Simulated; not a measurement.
# Gd2Ni10, PBE: a self-consistent calculation at fixed positions

Program: an electronic-structure code (development build), plane waves with its own PAW datasets. The cell matches entry 1522365 of the Crystallography Open Database, at 1.022 times its volume per atom.

## Input

Lengths are in Å, energies in eV and positions fractional. Keys for the starting density, mixing and convergence are left out.

```yaml
crystal:
  lattice:
    - [4.93576532, 0.0, 0.0]
    - [-2.46788266, 4.27449364, 0.0]
    - [0.0, 0.0, 7.99795442]
  atoms:
    - { symbol: Gd, position: [0.0, 0.0, 0.0], spin: 7.0 }
    - { symbol: Gd, position: [0.0, 0.0, 0.5], spin: 7.0 }
    - { symbol: Ni, position: [0.5, 0.0, 0.25], spin: 2.0 }
    - { symbol: Ni, position: [0.5, 0.0, 0.75], spin: 2.0 }
    - { symbol: Ni, position: [0.5, 0.5, 0.25], spin: 2.0 }
    - { symbol: Ni, position: [0.5, 0.5, 0.75], spin: 2.0 }
    - { symbol: Ni, position: [0.0, 0.5, 0.25], spin: 2.0 }
    - { symbol: Ni, position: [0.0, 0.5, 0.75], spin: 2.0 }
    - { symbol: Ni, position: [0.3333, 0.6667, 0.0], spin: 2.0 }
    - { symbol: Ni, position: [0.3333, 0.6667, 0.5], spin: 2.0 }
    - { symbol: Ni, position: [0.6666, 0.3333, 0.0], spin: 2.0 }
    - { symbol: Ni, position: [0.6666, 0.3333, 0.5], spin: 2.0 }
kpoints:
  mp_grid: { grid: [4, 4, 3], shift: [0.0, 0.0, 0.0] }
magnetization:
  spin_polarized: true
scf:
  occupations: { method: fermi_dirac }
hamiltonian:
  pseudopotentials: { kind: paw }
  xc: pbe
basis:
  ecutwfc: 420
```

## Result

- Free energy: -77065.6628 eV per cell, -6422.1386 eV per atom (its zero depends on the PAW datasets)
- Energy extrapolated to zero smearing: -77065.4224 eV per cell
- Valence electrons: 216
- k-points at the start of the run: 14
- Spin: collinear

Electrons near each atom are the smooth valence density's integral over a sphere (radii in Å: Gd 1.40, Ni 1.38). The spheres may overlap, only waves up to 11 Å⁻¹ are summed, and the values aren't ionic charges. The spin moments are the program's own, from other spheres that don't overlap.

| Atom | Electrons | Spin moment, μB |
|---|---|---|
| Gd 1 | 15.77 | 6.97 |
| Gd 2 | 15.77 | 6.97 |
| Ni 3 | 17.84 | -0.33 |
| Ni 4 | 17.84 | -0.33 |
| Ni 5 | 17.84 | -0.33 |
| Ni 6 | 17.84 | -0.33 |
| Ni 7 | 17.84 | -0.33 |
| Ni 8 | 17.84 | -0.33 |
| Ni 9 | 17.86 | -0.26 |
| Ni 10 | 17.86 | -0.26 |
| Ni 11 | 17.86 | -0.26 |
| Ni 12 | 17.86 | -0.26 |

Long-wave Fourier components of the smooth valence density, as its integral over the cell times exp(-iG·r), in electrons:

| h k l | d, Å | Re | Im |
|---|---|---|---|
| 1 0 0 | 4.274 | -35.6 | -0.01 |
| 1 -1 0 | 4.274 | -35.6 | -0.01 |
| 0 1 0 | 4.274 | -35.6 | 0.00 |
| 0 0 2 | 3.999 | -4.73 | 0.00 |
| 1 0 2 | 2.920 | 20.3 | -0.01 |
| 1 0 -2 | 2.920 | 20.3 | -0.01 |
| 1 -1 2 | 2.920 | 20.3 | -0.01 |
| 1 -1 -2 | 2.920 | 20.3 | -0.01 |
| 0 1 2 | 2.920 | 20.3 | 0.00 |
| 0 1 -2 | 2.920 | 20.3 | 0.00 |
| 2 -1 0 | 2.468 | 41.3 | 0.03 |
| 1 1 0 | 2.468 | 41.3 | 0.02 |
| 1 -2 0 | 2.468 | 41.3 | 0.02 |
| 2 0 0 | 2.137 | 58.3 | -0.01 |

This state isn't known to be the ground state.
